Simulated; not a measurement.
# Si2Ir2La, PBE with spin-orbit coupling: a self-consistent calculation at fixed positions

Program: an electronic-structure code (development build), plane waves with its own PAW datasets. The cell matches entry 1539359 of the Crystallography Open Database, at 0.984 times its volume per atom.

## Input

Lengths are in Å, energies in eV and positions fractional. Keys for the starting density, mixing and convergence are left out.

```yaml
crystal:
  lattice:
    - [0.0, 4.071992, 0.0]
    - [4.071992, 0.0, 0.0]
    - [2.035996, 2.035996, -5.096455]
  atoms:
    - { symbol: Si, position: [0.373, 0.373, 0.254] }
    - { symbol: Si, position: [0.627, 0.627, 0.746] }
    - { symbol: Ir, position: [0.75, 0.25, 0.5] }
    - { symbol: Ir, position: [0.25, 0.75, 0.5] }
    - { symbol: La, position: [0.0, 0.0, 0.0] }
kpoints:
  mp_grid: { grid: [5, 5, 4], shift: [0.5, 0.5, 0.5] }
magnetization:
  noncollinear: true
  spin_orbit: true
scf:
  occupations: { method: fermi_dirac }
hamiltonian:
  pseudopotentials: { kind: paw_fr }
  xc: pbe
basis:
  ecutwfc: 420
```

## Result

- Free energy: -31466.4087 eV per cell, -6293.2817 eV per atom (its zero depends on the PAW datasets)
- Energy extrapolated to zero smearing: -31466.3780 eV per cell
- Valence electrons: 53
- k-points at the start of the run: 30
- Spin: spinor wavefunctions, with every site's spin moment under 0.01 μB

Electrons near each atom are the smooth valence density's integral over a sphere (radii in Å: Si 1.40, Ir 1.40, La 1.40). The spheres may overlap, only waves up to 11 Å⁻¹ are summed, and the values aren't ionic charges.

| Atom | Electrons |
|---|---|
| Si 1 | 4.07 |
| Si 2 | 4.07 |
| Ir 3 | 16.31 |
| Ir 4 | 16.31 |
| La 5 | 8.31 |

Long-wave Fourier components of the smooth valence density, as its integral over the cell times exp(-iG·r), in electrons:

| h k l | d, Å | Re | Im |
|---|---|---|---|
| 0 0 1 | 5.096 | -20.6 | 0.00 |
| 0 1 0 | 3.781 | 3.12 | 0.00 |
| 0 1 1 | 3.781 | 3.12 | 0.00 |
| 1 0 0 | 3.781 | 3.12 | 0.00 |
| 1 0 1 | 3.781 | 3.12 | 0.00 |
| 1 1 1 | 2.879 | -13.5 | 0.00 |
| 1 -1 0 | 2.879 | -13.5 | 0.00 |
| 0 1 2 | 2.609 | 4.03 | 0.00 |
| 0 1 -1 | 2.609 | 4.04 | 0.00 |
| 1 0 2 | 2.609 | 4.03 | 0.00 |
| 1 0 -1 | 2.609 | 4.04 | 0.00 |
| 0 0 2 | 2.548 | 18.0 | 0.00 |
| 1 1 0 | 2.507 | 18.9 | 0.00 |
| 1 1 2 | 2.507 | 18.9 | 0.00 |

This state isn't known to be the ground state.
